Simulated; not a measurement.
# Au2InS, r2SCAN: a self-consistent calculation at fixed positions

Program: an electronic-structure code (development build), plane waves with its own PAW datasets. The cell is a known structure type with other elements put in, then strained and with its atoms displaced. It was generated, and needn't be a real material.

## Input

Lengths are in Å, energies in eV and positions fractional. Keys for the starting density, mixing and convergence are left out.

```yaml
crystal:
  lattice:
    - [0.000177, 3.438115, 3.437515]
    - [3.435121, -0.000122, 3.437814]
    - [3.434665, 3.437957, 0.000334]
  atoms:
    - { symbol: Au, position: [0.248244, 0.211146, 0.249573] }
    - { symbol: Au, position: [0.739891, 0.73501, 0.704648] }
    - { symbol: In, position: [0.986075, 0.956774, 0.04612] }
    - { symbol: S, position: [0.494753, 0.513289, 0.479657] }
kpoints:
  mp_grid: { grid: [5, 5, 5], shift: [0.0, 0.0, 0.0] }
magnetization:
  spin_polarized: false
scf:
  occupations: { method: fermi_dirac }
  lower_state_search: "off"
hamiltonian:
  pseudopotentials: { kind: paw }
  xc: r2scan
basis:
  ecutwfc: 500
```

## Result

- Free energy: -32843.4533 eV per cell, -8210.8633 eV per atom (its zero depends on the PAW datasets)
- Energy extrapolated to zero smearing: -32843.4103 eV per cell
- Valence electrons: 57
- k-points at the start of the run: 63
- Spin: not polarised

Electrons near each atom are the smooth valence density's integral over a sphere (radii in Å: Au 1.40, In 1.40, S 1.32). The spheres may overlap, only waves up to 11 Å⁻¹ are summed, and the values aren't ionic charges.

| Atom | Electrons |
|---|---|
| Au 1 | 17.72 |
| Au 2 | 17.75 |
| In 3 | 11.44 |
| S 4 | 5.08 |

Long-wave Fourier components of the smooth valence density, as its integral over the cell times exp(-iG·r), in electrons:

| h k l | d, Å | Re | Im |
|---|---|---|---|
| 0 1 0 | 3.969 | 7.28 | 3.11 |
| 1 1 1 | 3.969 | 7.95 | 1.24 |
| 1 0 0 | 3.968 | 4.72 | 0.65 |
| 0 0 1 | 3.968 | 1.16 | -3.67 |
| 1 0 1 | 3.438 | -14.0 | -5.84 |
| 1 1 0 | 3.438 | -14.5 | -2.54 |
| 0 1 1 | 3.435 | -13.2 | -8.05 |
| 2 1 1 | 2.431 | 25.0 | 8.21 |
| 0 1 -1 | 2.431 | 25.1 | 3.35 |
| 1 -1 0 | 2.430 | 26.2 | -3.40 |
| 1 2 1 | 2.430 | 23.7 | 11.4 |
| 1 1 2 | 2.430 | 23.6 | 7.72 |
| 1 0 -1 | 2.429 | 25.8 | 0.07 |
| 1 -1 1 | 2.073 | -0.09 | -2.58 |

This state isn't known to be the ground state.
